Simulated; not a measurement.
# Sb2Au2Na4, r2SCAN: a self-consistent calculation at fixed positions

Program: an electronic-structure code (development build), plane waves with its own PAW datasets. The cell is strained, with displaced atoms. It was generated, and needn't be a real material.

## Input

Lengths are in Å, energies in eV and positions fractional. Keys for the starting density, mixing and convergence are left out.

```yaml
crystal:
  lattice:
    - [4.430891, 3.546132, 0.183024]
    - [4.75968, -3.949574, 0.03151]
    - [-0.135046, -0.117032, -5.841655]
  atoms:
    - { symbol: Sb, position: [0.216241, 0.787892, 0.752959] }
    - { symbol: Sb, position: [0.792742, 0.20358, 0.258091] }
    - { symbol: Au, position: [0.503766, 0.513192, 0.023758] }
    - { symbol: Au, position: [0.499473, 0.494662, 0.501643] }
    - { symbol: Na, position: [0.669272, 0.972641, 0.74441] }
    - { symbol: Na, position: [0.326343, 0.99247, 0.260843] }
    - { symbol: Na, position: [0.98658, 0.662167, 0.232353] }
    - { symbol: Na, position: [0.008293, 0.347481, 0.732834] }
kpoints:
  mp_grid: { grid: [3, 3, 3], shift: [0.0, 0.0, 0.5] }
magnetization:
  spin_polarized: false
scf:
  occupations: { method: fermi_dirac, width: 0.0168 }
  lower_state_search: "off"
hamiltonian:
  pseudopotentials: { kind: paw }
  xc: r2scan
basis:
  ecutwfc: 500
```

## Result

- Free energy: -45283.9537 eV per cell, -5660.4942 eV per atom (its zero depends on the PAW datasets)
- Energy extrapolated to zero smearing: -45283.9537 eV per cell
- Valence electrons: 104
- k-points at the start of the run: 14
- Spin: not polarised

Electrons near each atom are the smooth valence density's integral over a sphere (radii in Å: Sb 1.40, Au 1.40, Na 1.40). The spheres may overlap, only waves up to 11 Å⁻¹ are summed, and the values aren't ionic charges.

| Atom | Electrons |
|---|---|
| Sb 1 | 13.28 |
| Sb 2 | 13.27 |
| Au 3 | 17.96 |
| Au 4 | 17.91 |
| Na 5 | 8.26 |
| Na 6 | 8.26 |
| Na 7 | 8.25 |
| Na 8 | 8.25 |

Long-wave Fourier components of the smooth valence density, as the integral over the cell of the density times exp(-iG·r), in electrons:

| h k l | d, Å | Re | Im |
|---|---|---|---|
| 0 1 0 | 6.058 | -19.5 | 3.04 |
| 0 0 1 | 5.833 | -1.42 | -2.26 |
| 1 0 0 | 5.551 | -18.4 | 0.32 |
| 1 1 0 | 4.578 | 36.7 | -1.98 |
| 0 1 1 | 4.207 | -10.7 | 4.75 |
| 0 1 -1 | 4.196 | 9.44 | 2.77 |
| 1 0 -1 | 4.152 | -9.26 | -1.28 |
| 1 0 1 | 3.902 | 9.49 | 1.20 |
| 1 -1 0 | 3.735 | -3.87 | 1.69 |
| 1 1 -1 | 3.690 | 0.25 | 3.07 |
| 1 1 1 | 3.518 | -0.64 | -3.87 |
| 1 -1 -1 | 3.209 | 15.1 | 1.24 |
| 1 -1 1 | 3.085 | -14.2 | -1.91 |
| 0 2 0 | 3.029 | 15.7 | 1.19 |

This state isn't known to be the ground state.
